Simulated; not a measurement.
# Zn4C4O12, a composed functional: a self-consistent calculation at fixed positions

Program: an electronic-structure code (development build), plane waves with its own PAW datasets. The cell is strained, with displaced atoms. It was generated, and needn't be a real material.

## Input

Lengths are in Å, energies in eV and positions fractional. Keys for the starting density, mixing and convergence are left out.

```yaml
crystal:
  lattice:
    - [4.689703, 2.695396, -5.020438]
    - [-2.350121, 4.036236, -0.008574]
    - [2.367962, 1.345055, 5.04049]
  atoms:
    - { symbol: Zn, position: [0.999871, 0.003998, 0.994202] }
    - { symbol: Zn, position: [0.501224, 0.49403, 0.493523] }
    - { symbol: Zn, position: [0.997729, 0.498413, 0.493183] }
    - { symbol: Zn, position: [0.497475, 0.005722, 0.000321] }
    - { symbol: C, position: [0.25047, 0.49001, 0.995779] }
    - { symbol: C, position: [0.751848, 0.006589, 0.503613] }
    - { symbol: C, position: [0.250132, 0.00115, 0.500511] }
    - { symbol: C, position: [0.756824, 0.502228, 0.002868] }
    - { symbol: O, position: [0.386208, 0.358181, 0.141362] }
    - { symbol: O, position: [0.884194, 0.859137, 0.633689] }
    - { symbol: O, position: [0.247822, 0.776207, 0.006026] }
    - { symbol: O, position: [0.751771, 0.276248, 0.497912] }
    - { symbol: O, position: [0.112669, 0.359314, 0.860489] }
    - { symbol: O, position: [0.60875, 0.861719, 0.359652] }
    - { symbol: O, position: [0.107165, 0.13876, 0.360163] }
    - { symbol: O, position: [0.613048, 0.642708, 0.857144] }
    - { symbol: O, position: [0.250688, 0.731447, 0.500337] }
    - { symbol: O, position: [0.752194, 0.2212, 0.000798] }
    - { symbol: O, position: [0.385692, 0.13684, 0.629765] }
    - { symbol: O, position: [0.889439, 0.645062, 0.139963] }
kpoints:
  mp_grid: { grid: [3, 4, 3], shift: [0.5, 0.5, 0.0] }
magnetization:
  spin_polarized: false
scf:
  occupations: { method: fermi_dirac }
  lower_state_search: "off"
hamiltonian:
  pseudopotentials: { kind: paw }
  xc:
    exchange: { pbe: { weight: 1.0, kappa: 0.565, mu: 0.1901 } }
    correlation: { pbe: { weight: 1.0, beta: 0.0565 } }
basis:
  ecutwfc: 420
```

## Result

- Free energy: -20992.3531 eV per cell, -1049.6177 eV per atom (its zero depends on the PAW datasets)
- Energy extrapolated to zero smearing: -20992.3531 eV per cell
- Valence electrons: 136
- k-points at the start of the run: 18
- Spin: not polarised

Electrons near each atom are the smooth valence density's integral over a sphere (radii in Å: Zn 1.40, C 1.06, O 0.95). The spheres may overlap, only waves up to 11 Å⁻¹ are summed, and the values aren't ionic charges.

| Atom | Electrons |
|---|---|
| Zn 1 | 11.43 |
| Zn 2 | 11.40 |
| Zn 3 | 11.41 |
| Zn 4 | 11.36 |
| C 5 | 5.80 |
| C 6 | 5.88 |
| C 7 | 6.03 |
| C 8 | 5.65 |
| O 9 | 5.96 |
| O 10 | 5.98 |
| O 11 | 5.89 |
| O 12 | 6.01 |
| O 13 | 5.99 |
| O 14 | 5.89 |
| O 15 | 5.92 |
| O 16 | 5.87 |
| O 17 | 6.00 |
| O 18 | 5.93 |
| O 19 | 6.02 |
| O 20 | 5.98 |

Long-wave Fourier components of the smooth valence density, as the integral over the cell of the density times exp(-iG·r), in electrons:

| h k l | d, Å | Re | Im |
|---|---|---|---|
| 1 0 0 | 7.145 | 0.43 | 0.07 |
| 0 0 1 | 5.547 | -0.54 | -1.08 |
| 1 0 -1 | 5.034 | 0.61 | -0.71 |
| 0 1 0 | 4.670 | 0.79 | -1.06 |
| 1 0 1 | 3.931 | 0.16 | -0.12 |
| 1 -1 0 | 3.918 | 0.22 | -0.51 |
| 1 1 0 | 3.901 | -0.52 | -0.29 |
| 0 1 -1 | 3.586 | 14.1 | -0.84 |
| 2 0 0 | 3.573 | 13.8 | 0.94 |
| 0 1 1 | 3.559 | 13.9 | 0.67 |
| 1 1 -1 | 3.430 | -0.57 | 0.38 |
| 2 0 -1 | 3.418 | -0.60 | 0.74 |
| 1 -1 -1 | 3.417 | 0.60 | 0.00 |
| 1 -1 1 | 3.019 | -0.23 | 1.13 |

This state isn't known to be the ground state.
